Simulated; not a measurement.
# SbCs3Sn, a composed functional: a self-consistent calculation at fixed positions

Program: an electronic-structure code (development build), plane waves with its own PAW datasets. The cell is a known structure type with other elements put in, at an estimated volume. It was generated, and needn't be a real material.

## Input

Lengths are in Å, energies in eV and positions fractional. Keys for the starting density, mixing and convergence are left out.

```yaml
crystal:
  lattice:
    - [6.141321, 0.0, 0.0]
    - [0.0, 6.141321, 0.0]
    - [0.0, 0.0, 6.141321]
  atoms:
    - { symbol: Sb, position: [0.0, 0.0, 0.0] }
    - { symbol: Cs, position: [0.0, 0.5, 0.5] }
    - { symbol: Cs, position: [0.5, 0.0, 0.5] }
    - { symbol: Cs, position: [0.5, 0.5, 0.0] }
    - { symbol: Sn, position: [0.5, 0.5, 0.5] }
kpoints:
  mp_grid: { grid: [2, 2, 2], shift: [0, 0, 0] }
magnetization:
  spin_polarized: false
scf:
  occupations: { method: fermi_dirac }
hamiltonian:
  pseudopotentials: { kind: paw }
  xc:
    exchange: pbe
    correlation: pbe
    exx: { coeff: 0.486, omega: 0.271 }
basis:
  ecutwfc: 420
```

## Result

The hybrid ran on the mesh above. Its free energy and density were then corrected to a 3×3×3 mesh, by adding the change that a PBE run showed between the two meshes.

- Free energy: -29562.2284 eV per cell, -5912.4457 eV per atom (its zero depends on the PAW datasets)
- Valence electrons: 56
- k-points at the start of the run: 4
- Spin: not polarised

Electrons near each atom are the smooth valence density's integral over a sphere (radii in Å: Sb 1.40, Cs 1.40, Sn 1.40). The spheres may overlap, only waves up to 11 Å⁻¹ are summed, and the values aren't ionic charges.

| Atom | Electrons |
|---|---|
| Sb 1 | 12.92 |
| Cs 2 | 6.74 |
| Cs 3 | 6.74 |
| Cs 4 | 6.74 |
| Sn 5 | 12.43 |

Long-wave Fourier components of the smooth valence density, as its integral over the cell times exp(-iG·r), in electrons:

| h k l | d, Å | Re | Im |
|---|---|---|---|
| 0 0 1 | 6.141 | -5.62 | 0.00 |
| 0 1 0 | 6.141 | -5.62 | 0.00 |
| 1 0 0 | 6.141 | -5.62 | 0.00 |
| 0 1 1 | 4.343 | 17.0 | 0.00 |
| 0 1 -1 | 4.343 | 17.0 | 0.00 |
| 1 0 1 | 4.343 | 17.0 | 0.00 |
| 1 0 -1 | 4.343 | 17.0 | 0.00 |
| 1 1 0 | 4.343 | 17.0 | 0.00 |
| 1 -1 0 | 4.343 | 17.0 | 0.00 |
| 1 1 1 | 3.546 | 12.6 | 0.00 |
| 1 1 -1 | 3.546 | 12.6 | 0.00 |
| 1 -1 1 | 3.546 | 12.6 | 0.00 |
| 1 -1 -1 | 3.546 | 12.6 | 0.00 |
| 0 0 2 | 3.071 | 26.6 | 0.00 |

This state isn't known to be the ground state.
